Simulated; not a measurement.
# K2TeBr6, a composed functional: a self-consistent calculation at fixed positions

Program: an electronic-structure code (development build), plane waves with its own PAW datasets. The cell matches entry 2107058 of the Crystallography Open Database, at 1.007 times its volume per atom.

## Input

Lengths are in Å, energies in eV and positions fractional. Keys for the starting density, mixing and convergence are left out.

```yaml
crystal:
  lattice:
    - [0.0, 5.385256, 5.385256]
    - [5.385256, 0.0, 5.385256]
    - [5.385256, 5.385256, 0.0]
  atoms:
    - { symbol: K, position: [0.25, 0.25, 0.25] }
    - { symbol: K, position: [0.75, 0.75, 0.75] }
    - { symbol: Te, position: [0.0, 0.0, 0.0] }
    - { symbol: Br, position: [0.7532, 0.2468, 0.2468] }
    - { symbol: Br, position: [0.2468, 0.7532, 0.2468] }
    - { symbol: Br, position: [0.2468, 0.7532, 0.7532] }
    - { symbol: Br, position: [0.7532, 0.2468, 0.7532] }
    - { symbol: Br, position: [0.2468, 0.2468, 0.7532] }
    - { symbol: Br, position: [0.7532, 0.7532, 0.2468] }
kpoints:
  mp_grid: { grid: [3, 3, 3], shift: [0.0, 0.0, 0.0] }
magnetization:
  spin_polarized: false
scf:
  occupations: { method: fermi_dirac, width: 0.0225 }
  lower_state_search: "off"
hamiltonian:
  pseudopotentials: { kind: paw }
  xc: { exchange: r2scan, correlation: pbe }
basis:
  ecutwfc: 500
```

## Result

- Free energy: -26844.4380 eV per cell, -2982.7153 eV per atom (its zero depends on the PAW datasets)
- Energy extrapolated to zero smearing: -26844.4380 eV per cell
- Valence electrons: 76
- k-points at the start of the run: 4
- Spin: not polarised

Electrons near each atom are the smooth valence density's integral over a sphere (radii in Å: K 1.40, Te 1.40, Br 1.40). The spheres may overlap, only waves up to 11 Å⁻¹ are summed, and the values aren't ionic charges.

| Atom | Electrons |
|---|---|
| K 1 | 7.77 |
| K 2 | 7.77 |
| Te 3 | 13.85 |
| Br 4 | 6.11 |
| Br 5 | 6.11 |
| Br 6 | 6.11 |
| Br 7 | 6.11 |
| Br 8 | 6.11 |
| Br 9 | 6.11 |

Long-wave Fourier components of the smooth valence density, as its integral over the cell times exp(-iG·r), in electrons:

| h k l | d, Å | Re | Im |
|---|---|---|---|
| 0 0 1 | 6.218 | 14.3 | 0.00 |
| 0 1 0 | 6.218 | 14.3 | 0.00 |
| 1 0 0 | 6.218 | 14.3 | 0.00 |
| 1 1 1 | 6.218 | 14.3 | 0.00 |
| 0 1 1 | 5.385 | 9.47 | 0.00 |
| 1 0 1 | 5.385 | 9.47 | 0.00 |
| 1 1 0 | 5.385 | 9.47 | 0.00 |
| 0 1 -1 | 3.808 | 14.6 | 0.00 |
| 1 0 -1 | 3.808 | 14.6 | 0.00 |
| 1 1 2 | 3.808 | 14.6 | 0.00 |
| 1 2 1 | 3.808 | 14.6 | 0.00 |
| 1 -1 0 | 3.808 | 14.6 | 0.00 |
| 2 1 1 | 3.808 | 14.6 | 0.00 |
| 0 1 2 | 3.247 | 9.66 | 0.00 |

This state isn't known to be the ground state.
